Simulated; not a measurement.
# Sn2Br6, r2SCAN: a self-consistent calculation at fixed positions

Program: an electronic-structure code (development build), plane waves with its own PAW datasets. The cell is a known structure type with other elements put in, then strained and with its atoms displaced. It was generated, and needn't be a real material.

## Input

Lengths are in Å, energies in eV and positions fractional. Keys for the starting density, mixing and convergence are left out.

```yaml
crystal:
  lattice:
    - [6.669668, 0.125666, -0.020053]
    - [3.224777, -5.822853, 0.004149]
    - [2.185011, 0.056088, -6.181537]
  atoms:
    - { symbol: Sn, position: [0.172424, 0.678281, 0.022369] }
    - { symbol: Sn, position: [0.811665, 0.34637, 0.036118] }
    - { symbol: Br, position: [0.19179, 0.010819, 0.790823] }
    - { symbol: Br, position: [0.768431, 0.968004, 0.295745] }
    - { symbol: Br, position: [0.914617, 0.658826, 0.756413] }
    - { symbol: Br, position: [0.42111, 0.64889, 0.254869] }
    - { symbol: Br, position: [0.104406, 0.346248, 0.202642] }
    - { symbol: Br, position: [0.570132, 0.33475, 0.762315] }
kpoints:
  mp_grid: { grid: [3, 3, 3], shift: [0.0, 0.0, 0.5] }
magnetization:
  spin_polarized: false
scf:
  occupations: { method: methfessel_paxton, width: 0.1786 }
  lower_state_search: "off"
hamiltonian:
  pseudopotentials: { kind: paw }
  xc: r2scan
basis:
  ecutwfc: 500
```

## Result

- Free energy: -28838.4106 eV per cell, -3604.8013 eV per atom (its zero depends on the PAW datasets)
- Energy extrapolated to zero smearing: -28838.4099 eV per cell
- Valence electrons: 70
- k-points at the start of the run: 14
- Spin: not polarised

Electrons near each atom are the smooth valence density's integral over a sphere (radii in Å: Sn 1.40, Br 1.40). The spheres may overlap, only waves up to 11 Å⁻¹ are summed, and the values aren't ionic charges.

| Atom | Electrons |
|---|---|
| Sn 1 | 12.22 |
| Sn 2 | 12.27 |
| Br 3 | 6.17 |
| Br 4 | 6.08 |
| Br 5 | 6.08 |
| Br 6 | 6.21 |
| Br 7 | 6.23 |
| Br 8 | 6.08 |

Long-wave Fourier components of the smooth valence density, as its integral over the cell times exp(-iG·r), in electrons:

| h k l | d, Å | Re | Im |
|---|---|---|---|
| 0 0 1 | 6.175 | 25.2 | -3.90 |
| 0 1 0 | 5.883 | -13.0 | 1.38 |
| 1 0 0 | 5.619 | 11.5 | 0.17 |
| 1 1 0 | 5.463 | 13.3 | 1.42 |
| 1 0 1 | 4.972 | 10.7 | -2.89 |
| 1 1 1 | 4.849 | 11.1 | -3.64 |
| 0 1 -1 | 4.269 | -11.8 | -3.19 |
| 0 1 1 | 4.249 | -10.3 | 1.49 |
| 1 0 -1 | 3.643 | 8.46 | -1.83 |
| 1 1 -1 | 3.606 | 9.72 | -1.47 |
| 1 -1 0 | 3.378 | -14.1 | -2.10 |
| 2 1 1 | 3.279 | 19.7 | -2.59 |
| 1 2 0 | 3.277 | -16.4 | 1.50 |
| 1 -1 1 | 3.225 | 1.57 | -0.25 |

This state isn't known to be the ground state.
